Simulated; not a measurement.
# Cd2H4S4, a composed functional: a self-consistent calculation at fixed positions

Program: an electronic-structure code (development build), plane waves with its own PAW datasets. The cell is a known structure type with other elements put in, at an estimated volume. It was generated, and needn't be a real material.

## Input

Lengths are in Å, energies in eV and positions fractional. Keys for the starting density, mixing and convergence are left out.

```yaml
crystal:
  lattice:
    - [-0.103476, 0.0, 3.899301]
    - [6.490432, 0.0, 0.0]
    - [3.193478, 5.857317, 1.949651]
  atoms:
    - { symbol: Cd, position: [0.84746, 0.84746, 0.30508] }
    - { symbol: Cd, position: [0.15254, 0.15254, 0.69492] }
    - { symbol: H, position: [0.162532, 0.675914, 0.67609] }
    - { symbol: H, position: [0.838622, 0.352004, 0.32391] }
    - { symbol: H, position: [0.832, 0.5, 0.0] }
    - { symbol: S, position: [0.489, 0.115, 0.0] }
    - { symbol: S, position: [0.2154, 0.5994, 0.5592] }
    - { symbol: S, position: [0.7746, 0.1586, 0.4408] }
    - { symbol: H, position: [0.25, 0.666, 0.0] }
    - { symbol: S, position: [0.942, 0.687, 0.0] }
kpoints:
  mp_grid: { grid: [5, 3, 3], shift: [0.0, 0.0, 0.5] }
magnetization:
  spin_polarized: false
scf:
  occupations: { method: fermi_dirac }
  lower_state_search: "off"
hamiltonian:
  pseudopotentials: { kind: paw }
  xc: { exchange: { pbe: 0.35, slater: 0.65 }, correlation: pbe }
basis:
  ecutwfc: 420
```

## Result

- Free energy: -19800.4183 eV per cell, -1980.0418 eV per atom (its zero depends on the PAW datasets)
- Energy extrapolated to zero smearing: -19800.4181 eV per cell
- Valence electrons: 68
- k-points at the start of the run: 23
- Spin: not polarised

Electrons near each atom are the smooth valence density's integral over a sphere (radii in Å: Cd 1.40, H 0.66, S 1.32). The spheres may overlap, only waves up to 11 Å⁻¹ are summed, and the values aren't ionic charges.

| Atom | Electrons |
|---|---|
| Cd 1 | 18.75 |
| Cd 2 | 18.75 |
| H 3 | 1.03 |
| H 4 | 1.03 |
| H 5 | 0.80 |
| S 6 | 5.19 |
| S 7 | 5.76 |
| S 8 | 5.76 |
| H 9 | 0.88 |
| S 10 | 5.91 |

Long-wave Fourier components of the smooth valence density, as its integral over the cell times exp(-iG·r), in electrons:

| h k l | d, Å | Re | Im |
|---|---|---|---|
| 0 0 1 | 5.857 | -10.4 | 0.00 |
| 0 1 0 | 5.676 | 18.7 | 0.58 |
| 0 1 1 | 5.676 | 18.7 | 0.58 |
| 1 0 0 | 3.700 | 19.4 | 0.91 |
| 1 0 1 | 3.700 | 19.4 | 0.91 |
| 1 -1 0 | 3.382 | 19.6 | -1.64 |
| 0 1 -1 | 3.346 | -23.8 | 3.49 |
| 0 1 2 | 3.346 | -23.8 | 3.49 |
| 1 1 1 | 3.304 | 18.5 | -0.22 |
| 0 2 1 | 3.244 | 28.5 | 0.32 |
| 1 -1 1 | 2.929 | -7.57 | -7.51 |
| 1 -1 -1 | 2.929 | -7.57 | -7.51 |
| 0 0 2 | 2.929 | -11.2 | 0.00 |
| 1 1 0 | 2.877 | -8.55 | 6.22 |

This state isn't known to be the ground state.
